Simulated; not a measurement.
# Pt4Rh2, PBE: a self-consistent calculation at fixed positions

Program: an electronic-structure code (development build), plane waves with its own PAW datasets. The cell is a known structure type with other elements put in, then strained and with its atoms displaced. It was generated, and needn't be a real material.

## Input

Lengths are in Å, energies in eV and positions fractional. Keys for the starting density, mixing and convergence are left out.

```yaml
crystal:
  lattice:
    - [0.013172, 3.567361, 3.648792]
    - [3.612449, 0.07299, 3.588975]
    - [3.622246, 3.517341, 0.063192]
  atoms:
    - { symbol: Pt, position: [0.622582, 0.641229, 0.602974] }
    - { symbol: Pt, position: [0.122739, 0.633889, 0.615347] }
    - { symbol: Pt, position: [0.613836, 0.63638, 0.131172] }
    - { symbol: Pt, position: [0.632752, 0.119599, 0.624702] }
    - { symbol: Rh, position: [0.999612, 0.014397, 0.985595] }
    - { symbol: Rh, position: [0.254356, 0.242705, 0.250902] }
kpoints:
  mp_grid: { grid: [4, 5, 5], shift: [0.5, 0.5, 0.0] }
magnetization:
  spin_polarized: false
scf:
  occupations: { method: fermi_dirac }
  lower_state_search: "off"
hamiltonian:
  pseudopotentials: { kind: paw }
  xc: pbe
basis:
  ecutwfc: 420
```

## Result

- Free energy: -62894.8694 eV per cell, -10482.4782 eV per atom (its zero depends on the PAW datasets)
- Energy extrapolated to zero smearing: -62894.6715 eV per cell
- Valence electrons: 106
- k-points at the start of the run: 50
- Spin: not polarised

Electrons near each atom are the smooth valence density's integral over a sphere (radii in Å: Pt 1.40, Rh 1.40). The spheres may overlap, only waves up to 11 Å⁻¹ are summed, and the values aren't ionic charges.

| Atom | Electrons |
|---|---|
| Pt 1 | 17.42 |
| Pt 2 | 17.42 |
| Pt 3 | 17.50 |
| Pt 4 | 17.50 |
| Rh 5 | 15.98 |
| Rh 6 | 15.99 |

Long-wave Fourier components of the smooth valence density, as its integral over the cell times exp(-iG·r), in electrons:

| h k l | d, Å | Re | Im |
|---|---|---|---|
| 1 1 1 | 4.177 | -7.09 | -5.24 |
| 1 0 0 | 4.156 | -6.61 | 5.86 |
| 0 0 1 | 4.078 | -8.30 | 4.79 |
| 0 1 0 | 4.063 | -2.84 | 7.23 |
| 0 1 1 | 3.611 | 1.46 | -0.56 |
| 1 1 0 | 3.586 | -0.43 | -1.26 |
| 1 0 1 | 3.504 | -0.04 | 1.63 |
| 2 1 1 | 2.551 | 18.2 | -1.30 |
| 1 2 1 | 2.545 | 18.1 | -1.36 |
| 1 0 -1 | 2.543 | 18.1 | -3.15 |
| 1 1 2 | 2.523 | 18.1 | 0.53 |
| 1 -1 0 | 2.507 | 17.7 | 2.59 |
| 0 1 -1 | 2.464 | 17.1 | -4.23 |
| 2 2 1 | 2.182 | 17.9 | -18.8 |

This state isn't known to be the ground state.
